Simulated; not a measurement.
# O2, RPBE: a self-consistent calculation at fixed positions

Program: an electronic-structure code (development build), plane waves with its own PAW datasets. The system is an isolated atom, molecule or cluster in a periodic box.

## Input

Lengths are in Å, energies in eV and positions fractional. Keys for the starting density, mixing and convergence are left out.

```yaml
crystal:
  lattice:
    - [12.012658, 0.0, 0.0]
    - [0.0, 12.089077, 0.0]
    - [0.0, 0.0, 9.770366]
  atoms:
    - { symbol: O, position: [0.416393, 0.795124, 0.815008] }
    - { symbol: O, position: [0.376932, 0.746027, 0.961776] }
kpoints:
  mp_grid: { grid: [1, 1, 1], shift: [0.0, 0.0, 0.0] }
magnetization:
  spin_polarized: false
scf:
  occupations: { method: gaussian, width: 0.048 }
  lower_state_search: "off"
hamiltonian:
  pseudopotentials: { kind: paw }
  xc: rpbe
basis:
  ecutwfc: 420
```

## Result

- Free energy: -1130.3789 eV per cell, -565.1895 eV per atom (its zero depends on the PAW datasets)
- Energy extrapolated to zero smearing: -1130.3518 eV per cell
- Valence electrons: 12
- k-points at the start of the run: 1
- Spin: not polarised

Electrons near each atom are the smooth valence density's integral over a sphere (radii in Å: O 0.95). The spheres may overlap, only waves up to 11 Å⁻¹ are summed, and the values aren't ionic charges.

| Atom | Electrons |
|---|---|
| O 1 | 5.15 |
| O 2 | 5.15 |

Long-wave Fourier components of the smooth valence density, as its integral over the cell times exp(-iG·r), in electrons:

| h k l | d, Å | Re | Im |
|---|---|---|---|
| 0 1 0 | 12.089 | 1.49 | 11.5 |
| 1 0 0 | 12.013 | -9.25 | -7.02 |
| 0 0 1 | 9.770 | 7.93 | 6.69 |
| 1 1 0 | 8.521 | 5.46 | -9.54 |
| 1 -1 0 | 8.521 | -8.02 | 8.13 |
| 0 1 1 | 7.599 | -5.83 | 9.05 |
| 0 1 -1 | 7.599 | 6.83 | 6.24 |
| 1 0 1 | 7.580 | -2.33 | -10.4 |
| 1 0 -1 | 7.580 | -9.42 | 0.49 |
| 1 1 1 | 6.422 | 10.2 | -3.71 |
| 1 1 -1 | 6.422 | -1.47 | -8.05 |
| 1 -1 1 | 6.422 | -9.69 | 0.88 |
| 1 -1 -1 | 6.422 | -0.77 | 9.99 |
| 0 2 0 | 6.045 | -10.0 | 2.66 |

This state isn't known to be the ground state.
